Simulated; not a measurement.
# Re2Pb2Cl2O8, a composed functional: a self-consistent calculation at fixed positions

Program: an electronic-structure code (development build), plane waves with its own PAW datasets. The cell is strained, with displaced atoms. It was generated, and needn't be a real material.

## Input

Lengths are in Å, energies in eV and positions fractional. Keys for the starting density, mixing and convergence are left out.

```yaml
crystal:
  lattice:
    - [5.751467, -0.007823, 0.021585]
    - [-0.013001, 10.003258, -0.188741]
    - [0.01697, -0.089294, 4.454902]
  atoms:
    - { symbol: Re, position: [0.002733, 0.122741, 0.239846] }
    - { symbol: Re, position: [0.504174, 0.866474, 0.769072] }
    - { symbol: Pb, position: [0.521284, 0.326378, 0.707202] }
    - { symbol: Pb, position: [0.995202, 0.678979, 0.222608] }
    - { symbol: Cl, position: [0.502965, 0.54381, 0.15994] }
    - { symbol: Cl, position: [0.985883, 0.465615, 0.6489] }
    - { symbol: O, position: [0.998789, 0.959279, 0.144633] }
    - { symbol: O, position: [0.499661, 0.041665, 0.668298] }
    - { symbol: O, position: [0.237953, 0.216737, 0.1448] }
    - { symbol: O, position: [0.281234, 0.767214, 0.6145] }
    - { symbol: O, position: [0.734798, 0.22385, 0.130528] }
    - { symbol: O, position: [0.741141, 0.768789, 0.655728] }
    - { symbol: O, position: [0.011605, 0.138801, 0.641191] }
    - { symbol: O, position: [0.499075, 0.874575, 0.137338] }
kpoints:
  mp_grid: { grid: [3, 2, 4], shift: [0.0, 0.0, 0.0] }
magnetization:
  spin_polarized: false
scf:
  occupations: { method: fermi_dirac }
  lower_state_search: "off"
hamiltonian:
  pseudopotentials: { kind: paw }
  xc: { exchange: r2scan, correlation: pbe }
basis:
  ecutwfc: 500
```

## Result

- Free energy: -52312.4877 eV per cell, -3736.6063 eV per atom (its zero depends on the PAW datasets)
- Energy extrapolated to zero smearing: -52312.4877 eV per cell
- Valence electrons: 120
- k-points at the start of the run: 14
- Spin: not polarised

Electrons near each atom are the smooth valence density's integral over a sphere (radii in Å: Re 1.40, Pb 1.40, Cl 1.28, O 0.95). The spheres may overlap, only waves up to 11 Å⁻¹ are summed, and the values aren't ionic charges.

| Atom | Electrons |
|---|---|
| Re 1 | 15.27 |
| Re 2 | 15.62 |
| Pb 3 | 11.63 |
| Pb 4 | 11.64 |
| Cl 5 | 6.21 |
| Cl 6 | 6.21 |
| O 7 | 5.86 |
| O 8 | 5.66 |
| O 9 | 5.80 |
| O 10 | 5.78 |
| O 11 | 5.63 |
| O 12 | 5.79 |
| O 13 | 5.70 |
| O 14 | 5.90 |

Long-wave Fourier components of the smooth valence density, as its integral over the cell times exp(-iG·r), in electrons:

| h k l | d, Å | Re | Im |
|---|---|---|---|
| 0 1 0 | 9.997 | 17.6 | 0.94 |
| 1 0 0 | 5.751 | -1.51 | 2.29 |
| 0 2 0 | 4.999 | -16.1 | -1.81 |
| 1 -1 0 | 4.990 | -0.14 | 5.01 |
| 1 1 0 | 4.980 | 0.61 | -8.48 |
| 0 0 1 | 4.452 | 1.35 | -0.05 |
| 0 1 -1 | 4.127 | 6.95 | -0.56 |
| 0 1 1 | 4.010 | -0.23 | -2.42 |
| 1 -2 0 | 3.777 | 3.66 | 33.7 |
| 1 2 0 | 3.768 | -0.70 | -34.8 |
| 1 0 1 | 3.534 | -4.06 | -28.1 |
| 1 0 -1 | 3.508 | 0.61 | 30.1 |
| 0 2 -1 | 3.391 | 28.0 | 1.46 |
| 1 -1 1 | 3.366 | 2.94 | -13.5 |

This state isn't known to be the ground state.
